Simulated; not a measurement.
# TiS2Hf, a composed functional: a self-consistent calculation at fixed positions

Program: an electronic-structure code (development build), plane waves with its own PAW datasets. The cell is a known structure type with other elements put in, at an estimated volume. It was generated, and needn't be a real material.

## Input

Lengths are in Å, energies in eV and positions fractional. Keys for the starting density, mixing and convergence are left out.

```yaml
crystal:
  lattice:
    - [3.51442744, 0.0, 0.0]
    - [-1.75721322, 3.04358529, 0.0]
    - [0.0, 0.0, 5.87704177]
  atoms:
    - { symbol: Ti, position: [0.0, 0.0, 0.0], spin: 1.0 }
    - { symbol: S, position: [0.3333, 0.6667, 0.25], spin: 0.0 }
    - { symbol: S, position: [0.6667, 0.3333, 0.75], spin: 0.0 }
    - { symbol: Hf, position: [0.0, 0.0, 0.5], spin: 0.0 }
kpoints:
  mp_grid: { grid: [6, 6, 3], shift: [0, 0, 0] }
magnetization:
  spin_polarized: true
scf:
  occupations: { method: fermi_dirac }
hamiltonian:
  pseudopotentials: { kind: paw }
  xc: { exchange: pbe, correlation: pbe, exx: { coeff: 0.234 } }
basis:
  ecutwfc: 420
```

## Result

- Free energy: -20029.2076 eV per cell, -5007.3019 eV per atom (its zero depends on the PAW datasets)
- Energy extrapolated to zero smearing: -20029.1989 eV per cell
- Valence electrons: 50
- k-points at the start of the run: 34
- Spin: collinear
- Total spin moment of the cell: about 1.8 μB

Electrons near each atom are the smooth valence density's integral over a sphere (radii in Å: Ti 1.40, S 1.32, Hf 1.40). The spheres may overlap, only waves up to 11 Å⁻¹ are summed, and the values aren't ionic charges. The spin moments are the program's own, from other spheres that don't overlap.

| Atom | Electrons | Spin moment, μB |
|---|---|---|
| Ti 1 | 11.15 | 1.21 |
| S 2 | 5.77 | 0.02 |
| S 3 | 5.77 | 0.02 |
| Hf 4 | 24.35 | 0.06 |

Long-wave Fourier components of the smooth valence density, as its integral over the cell times exp(-iG·r), in electrons:

| h k l | d, Å | Re | Im |
|---|---|---|---|
| 0 0 1 | 5.877 | -12.7 | 0.00 |
| 0 1 0 | 3.044 | 22.4 | 0.00 |
| 1 0 0 | 3.044 | 22.4 | 0.00 |
| 1 -1 0 | 3.044 | 22.3 | 0.00 |
| 0 0 2 | 2.938 | 19.2 | 0.00 |
| 0 1 1 | 2.703 | -5.69 | 0.00 |
| 0 1 -1 | 2.703 | -13.2 | 0.00 |
| 1 0 1 | 2.703 | -13.2 | 0.00 |
| 1 0 -1 | 2.703 | -5.69 | 0.00 |
| 1 -1 1 | 2.703 | -5.69 | 0.00 |
| 1 -1 -1 | 2.703 | -13.2 | 0.00 |
| 0 1 2 | 2.114 | 19.1 | 0.00 |
| 0 1 -2 | 2.114 | 19.1 | 0.00 |
| 1 0 2 | 2.114 | 19.1 | 0.00 |

This state isn't known to be the ground state.
